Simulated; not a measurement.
# Pd4FeGe2S7, a composed functional: a self-consistent calculation at fixed positions

Program: an electronic-structure code (development build), plane waves with its own PAW datasets. The cell is a known structure type with other elements put in, at an estimated volume. It was generated, and needn't be a real material.

## Input

Lengths are in Å, energies in eV and positions fractional. Keys for the starting density, mixing and convergence are left out.

```yaml
crystal:
  lattice:
    - [0.0, 5.434675, 0.0]
    - [5.953256, -2.717338, 0.0]
    - [1.273963, 0.0, -8.363482]
  atoms:
    - { symbol: Pd, position: [0.84838, 0.28596, 0.06516] }
    - { symbol: Pd, position: [0.56242, 0.71404, 0.93484] }
    - { symbol: Pd, position: [0.42127, 0.42294, 0.35771] }
    - { symbol: Pd, position: [0.99833, 0.57706, 0.64229] }
    - { symbol: Fe, position: [0.72, 0.0, 0.5] }
    - { symbol: Ge, position: [0.15374, 0.85048, 0.21629] }
    - { symbol: Ge, position: [0.30326, 0.14952, 0.78371] }
    - { symbol: S, position: [0.9789, 0.0, 0.0] }
    - { symbol: S, position: [0.52764, 0.13668, 0.28209] }
    - { symbol: S, position: [0.39096, 0.86332, 0.71791] }
    - { symbol: S, position: [0.2366, 0.5678, 0.1469] }
    - { symbol: S, position: [0.6688, 0.4322, 0.8531] }
    - { symbol: S, position: [0.82728, 0.71376, 0.4182] }
    - { symbol: S, position: [0.11352, 0.28624, 0.5818] }
kpoints:
  mp_grid: { grid: [4, 3, 2], shift: [0.5, 0.0, 0.0] }
magnetization:
  spin_polarized: false
scf:
  occupations: { method: fermi_dirac }
  lower_state_search: "off"
hamiltonian:
  pseudopotentials: { kind: paw }
  xc: { exchange: r2scan, correlation: pbesol }
basis:
  ecutwfc: 500
```

## Result

- Free energy: -47444.1386 eV per cell, -3388.8670 eV per atom (its zero depends on the PAW datasets)
- Energy extrapolated to zero smearing: -47443.9555 eV per cell
- Valence electrons: 158
- k-points at the start of the run: 12
- Spin: not polarised

Electrons near each atom are the smooth valence density's integral over a sphere (radii in Å: Pd 1.40, Fe 1.40, Ge 1.40, S 1.32). The spheres may overlap, only waves up to 11 Å⁻¹ are summed, and the values aren't ionic charges.

| Atom | Electrons |
|---|---|
| Pd 1 | 17.50 |
| Pd 2 | 17.50 |
| Pd 3 | 17.51 |
| Pd 4 | 17.51 |
| Fe 5 | 15.47 |
| Ge 6 | 13.22 |
| Ge 7 | 13.22 |
| S 8 | 5.50 |
| S 9 | 5.55 |
| S 10 | 5.55 |
| S 11 | 5.63 |
| S 12 | 5.63 |
| S 13 | 5.55 |
| S 14 | 5.54 |

Long-wave Fourier components of the smooth valence density, as its integral over the cell times exp(-iG·r), in electrons:

| h k l | d, Å | Re | Im |
|---|---|---|---|
| 0 0 1 | 8.364 | 0.52 | 0.00 |
| 0 1 0 | 5.885 | -6.19 | 0.00 |
| 0 1 1 | 5.195 | -3.92 | 0.00 |
| 1 0 0 | 4.934 | -2.99 | 2.97 |
| 1 -1 0 | 4.934 | -2.99 | 2.97 |
| 0 1 -1 | 4.504 | 3.01 | 0.00 |
| 1 0 1 | 4.372 | -3.90 | 4.77 |
| 1 -1 -1 | 4.372 | -3.90 | 4.78 |
| 0 0 2 | 4.182 | 4.83 | 0.00 |
| 1 0 -1 | 4.137 | -1.02 | 0.30 |
| 1 -1 1 | 4.137 | -1.02 | 0.29 |
| 0 1 2 | 3.681 | 1.62 | 0.00 |
| 1 0 2 | 3.294 | 2.46 | -1.52 |
| 1 -1 -2 | 3.294 | 2.46 | -1.53 |

This state isn't known to be the ground state.
